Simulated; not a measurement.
# Ba4Bi4Zn2, HSE06: a self-consistent calculation at fixed positions

Program: an electronic-structure code (development build), plane waves with its own PAW datasets. The cell matches entry 4315627 of the Crystallography Open Database, at 1.025 times its volume per atom.

## Input

Lengths are in Å, energies in eV and positions fractional. Keys for the starting density, mixing and convergence are left out.

```yaml
crystal:
  lattice:
    - [0.0, 0.0, 7.146839]
    - [7.220939, -3.669699, 3.57342]
    - [7.220939, 3.669699, -3.57342]
  atoms:
    - { symbol: Ba, position: [0.29327, 0.07086, 0.6574] }
    - { symbol: Ba, position: [0.70673, 0.92914, 0.3426] }
    - { symbol: Ba, position: [0.20673, 0.6574, 0.07086] }
    - { symbol: Ba, position: [0.79327, 0.3426, 0.92914] }
    - { symbol: Bi, position: [0.28871, 0.82502, 0.40244] }
    - { symbol: Bi, position: [0.71129, 0.17498, 0.59756] }
    - { symbol: Bi, position: [0.21129, 0.40244, 0.82502] }
    - { symbol: Bi, position: [0.78871, 0.59756, 0.17498] }
    - { symbol: Zn, position: [0.25, 0.5, 0.5] }
    - { symbol: Zn, position: [0.75, 0.5, 0.5] }
kpoints:
  mp_grid: { grid: [2, 2, 2], shift: [0, 0, 0] }
magnetization:
  spin_polarized: false
scf:
  occupations: { method: fermi_dirac }
hamiltonian:
  pseudopotentials: { kind: paw }
  xc: hse06
basis:
  ecutwfc: 420
```

## Result

The hybrid ran on the mesh above. Its free energy and density were then corrected to a 4×3×3 mesh, by adding the change that a PBE run showed between the two meshes.

- Free energy: -80065.5043 eV per cell, -8006.5504 eV per atom (its zero depends on the PAW datasets)
- Valence electrons: 124
- k-points at the start of the run: 5
- Spin: not polarised

Electrons near each atom are the smooth valence density's integral over a sphere (radii in Å: Ba 1.40, Bi 1.40, Zn 1.40). The spheres may overlap, only waves up to 11 Å⁻¹ are summed, and the values aren't ionic charges.

| Atom | Electrons |
|---|---|
| Ba 1 | 7.34 |
| Ba 2 | 7.34 |
| Ba 3 | 7.34 |
| Ba 4 | 7.34 |
| Bi 5 | 12.97 |
| Bi 6 | 12.97 |
| Bi 7 | 12.97 |
| Bi 8 | 12.97 |
| Zn 9 | 11.11 |
| Zn 10 | 11.11 |

Long-wave Fourier components of the smooth valence density, as its integral over the cell times exp(-iG·r), in electrons:

| h k l | d, Å | Re | Im |
|---|---|---|---|
| 0 1 1 | 7.221 | 25.6 | 0.00 |
| 0 0 1 | 6.543 | -26.1 | 0.00 |
| 0 1 0 | 6.543 | -26.1 | 0.00 |
| 1 1 1 | 4.177 | -20.3 | 0.00 |
| 1 2 0 | 4.177 | 20.3 | 0.00 |
| 1 0 -2 | 4.177 | -20.3 | 0.00 |
| 1 -1 -1 | 4.177 | 20.3 | 0.00 |
| 0 1 2 | 4.025 | -18.2 | 0.00 |
| 0 2 1 | 4.025 | -18.2 | 0.00 |
| 0 1 -1 | 3.670 | -31.4 | 0.00 |
| 0 2 2 | 3.611 | -35.5 | 0.00 |
| 2 1 -1 | 3.573 | 37.4 | 0.00 |
| 0 0 2 | 3.272 | 15.0 | 0.00 |
| 0 2 0 | 3.272 | 15.0 | 0.00 |

This state isn't known to be the ground state.
